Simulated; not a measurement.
# SbO6EuBa2, r2SCAN: a self-consistent calculation at fixed positions

Program: an electronic-structure code (development build), plane waves with its own PAW datasets. The cell matches entry 1535913 of the Crystallography Open Database, at 0.968 times its volume per atom.

## Input

Lengths are in Å, energies in eV and positions fractional. Keys for the starting density, mixing and convergence are left out.

```yaml
crystal:
  lattice:
    - [0.0, 4.19850605, 4.19850605]
    - [4.19850605, 0.0, 4.19850605]
    - [4.19850605, 4.19850605, 0.0]
  atoms:
    - { symbol: Sb, position: [0.0, 0.0, 0.0] }
    - { symbol: O, position: [0.765, 0.235, 0.235] }
    - { symbol: O, position: [0.235, 0.765, 0.235] }
    - { symbol: O, position: [0.235, 0.765, 0.765] }
    - { symbol: O, position: [0.765, 0.235, 0.765] }
    - { symbol: O, position: [0.235, 0.235, 0.765] }
    - { symbol: O, position: [0.765, 0.765, 0.235] }
    - { symbol: Eu, position: [0.5, 0.5, 0.5] }
    - { symbol: Ba, position: [0.25, 0.25, 0.25] }
    - { symbol: Ba, position: [0.75, 0.75, 0.75] }
kpoints:
  mp_grid: { grid: [4, 4, 4], shift: [0.0, 0.0, 0.0] }
magnetization:
  spin_polarized: true
scf:
  occupations: { method: fermi_dirac }
hamiltonian:
  pseudopotentials: { kind: paw }
  xc: r2scan
basis:
  ecutwfc: 500
```

## Result

- Free energy: -30631.4829 eV per cell, -3063.1483 eV per atom (its zero depends on the PAW datasets)
- Energy extrapolated to zero smearing: -30631.4719 eV per cell
- Valence electrons: 88
- k-points at the start of the run: 36 (the crystal's symmetry wasn't imposed)
- Spin: collinear
- Total spin moment of the cell: about 6.0 μB

Electrons near each atom are the smooth valence density's integral over a sphere (radii in Å: Sb 1.40, O 0.95, Eu 1.40, Ba 1.40). The spheres may overlap, only waves up to 11 Å⁻¹ are summed, and the values aren't ionic charges. The spin moments are the program's own, from other spheres that don't overlap.

| Atom | Electrons | Spin moment, μB |
|---|---|---|
| Sb 1 | 14.08 | 0.00 |
| O 2 | 5.78 | -0.02 |
| O 3 | 5.78 | -0.02 |
| O 4 | 5.78 | -0.02 |
| O 5 | 5.78 | -0.02 |
| O 6 | 5.78 | -0.02 |
| O 7 | 5.78 | -0.02 |
| Eu 8 | 15.02 | 5.87 |
| Ba 9 | 7.36 | 0.00 |
| Ba 10 | 7.36 | 0.00 |

Long-wave Fourier components of the smooth valence density, as its integral over the cell times exp(-iG·r), in electrons:

| h k l | d, Å | Re | Im |
|---|---|---|---|
| 0 0 1 | 4.848 | 1.60 | 0.00 |
| 0 1 0 | 4.848 | 1.60 | 0.00 |
| 1 0 0 | 4.848 | 1.60 | 0.00 |
| 1 1 1 | 4.848 | 1.60 | 0.00 |
| 0 1 1 | 4.199 | 22.9 | 0.00 |
| 1 0 1 | 4.199 | 22.9 | 0.00 |
| 1 1 0 | 4.199 | 22.9 | 0.00 |
| 0 1 -1 | 2.969 | 16.0 | 0.00 |
| 1 0 -1 | 2.969 | 16.0 | 0.00 |
| 1 1 2 | 2.969 | 16.0 | 0.00 |
| 1 2 1 | 2.969 | 16.0 | 0.00 |
| 1 -1 0 | 2.969 | 16.0 | 0.00 |
| 2 1 1 | 2.969 | 16.0 | 0.00 |
| 0 1 2 | 2.532 | -1.26 | 0.00 |

This state isn't known to be the ground state.
